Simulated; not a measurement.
# MgRh6P4, a composed functional: a self-consistent calculation at fixed positions

Program: an electronic-structure code (development build), plane waves with its own PAW datasets. The cell is a known structure type with other elements put in, then strained and with its atoms displaced. It was generated, and needn't be a real material.

## Input

Lengths are in Å, energies in eV and positions fractional. Keys for the starting density, mixing and convergence are left out.

```yaml
crystal:
  lattice:
    - [3.469478, 6.043668, 0.105366]
    - [-3.408998, 6.008749, 0.059966]
    - [0.022553, 0.047419, 3.343099]
  atoms:
    - { symbol: Mg, position: [0.989586, 0.996606, 0.985987] }
    - { symbol: Rh, position: [0.526486, 0.920252, 0.985942] }
    - { symbol: Rh, position: [0.925858, 0.514416, 0.05055] }
    - { symbol: Rh, position: [0.544678, 0.552442, 0.969485] }
    - { symbol: Rh, position: [0.177018, 0.629873, 0.497492] }
    - { symbol: Rh, position: [0.605273, 0.17045, 0.535327] }
    - { symbol: Rh, position: [0.220889, 0.20196, 0.458382] }
    - { symbol: P, position: [0.335979, 0.362677, 0.017243] }
    - { symbol: P, position: [0.801417, 0.355182, 0.567325] }
    - { symbol: P, position: [0.342878, 0.802556, 0.497639] }
    - { symbol: P, position: [0.804315, 0.8206, 0.531653] }
kpoints:
  mp_grid: { grid: [3, 3, 5], shift: [0.5, 0.0, 0.5] }
magnetization:
  spin_polarized: false
scf:
  occupations: { method: fermi_dirac }
  lower_state_search: "off"
hamiltonian:
  pseudopotentials: { kind: paw }
  xc: { exchange: { rpbe: 0.46, pbe: 0.54 }, correlation: pbe }
basis:
  ecutwfc: 420
```

## Result

- Free energy: -43394.9007 eV per cell, -3944.9910 eV per atom (its zero depends on the PAW datasets)
- Energy extrapolated to zero smearing: -43394.8141 eV per cell
- Valence electrons: 132
- k-points at the start of the run: 23
- Spin: not polarised

Electrons near each atom are the smooth valence density's integral over a sphere (radii in Å: Mg 1.40, Rh 1.40, P 1.39). The spheres may overlap, only waves up to 11 Å⁻¹ are summed, and the values aren't ionic charges.

| Atom | Electrons |
|---|---|
| Mg 1 | 9.19 |
| Rh 2 | 16.89 |
| Rh 3 | 16.77 |
| Rh 4 | 17.16 |
| Rh 5 | 17.17 |
| Rh 6 | 17.09 |
| Rh 7 | 16.83 |
| P 8 | 5.79 |
| P 9 | 5.56 |
| P 10 | 5.80 |
| P 11 | 5.73 |

Long-wave Fourier components of the smooth valence density, as its integral over the cell times exp(-iG·r), in electrons:

| h k l | d, Å | Re | Im |
|---|---|---|---|
| 1 1 0 | 6.024 | -12.1 | 3.67 |
| 1 0 0 | 5.998 | -11.0 | -4.21 |
| 0 1 0 | 5.948 | -7.59 | -1.76 |
| 2 1 0 | 3.483 | -0.39 | 4.97 |
| 1 2 0 | 3.453 | -4.46 | 12.1 |
| 1 -1 0 | 3.439 | -10.4 | -0.25 |
| 0 0 1 | 3.342 | 3.05 | 0.74 |
| 2 2 0 | 3.012 | 12.2 | 18.4 |
| 2 0 0 | 2.999 | 14.3 | -17.2 |
| 0 2 0 | 2.974 | 13.3 | -19.1 |
| 1 1 1 | 2.957 | -4.18 | -17.3 |
| 1 0 1 | 2.951 | -8.60 | 12.5 |
| 0 1 1 | 2.917 | -6.85 | 20.3 |
| 0 1 -1 | 2.911 | -4.55 | 14.2 |

This state isn't known to be the ground state.
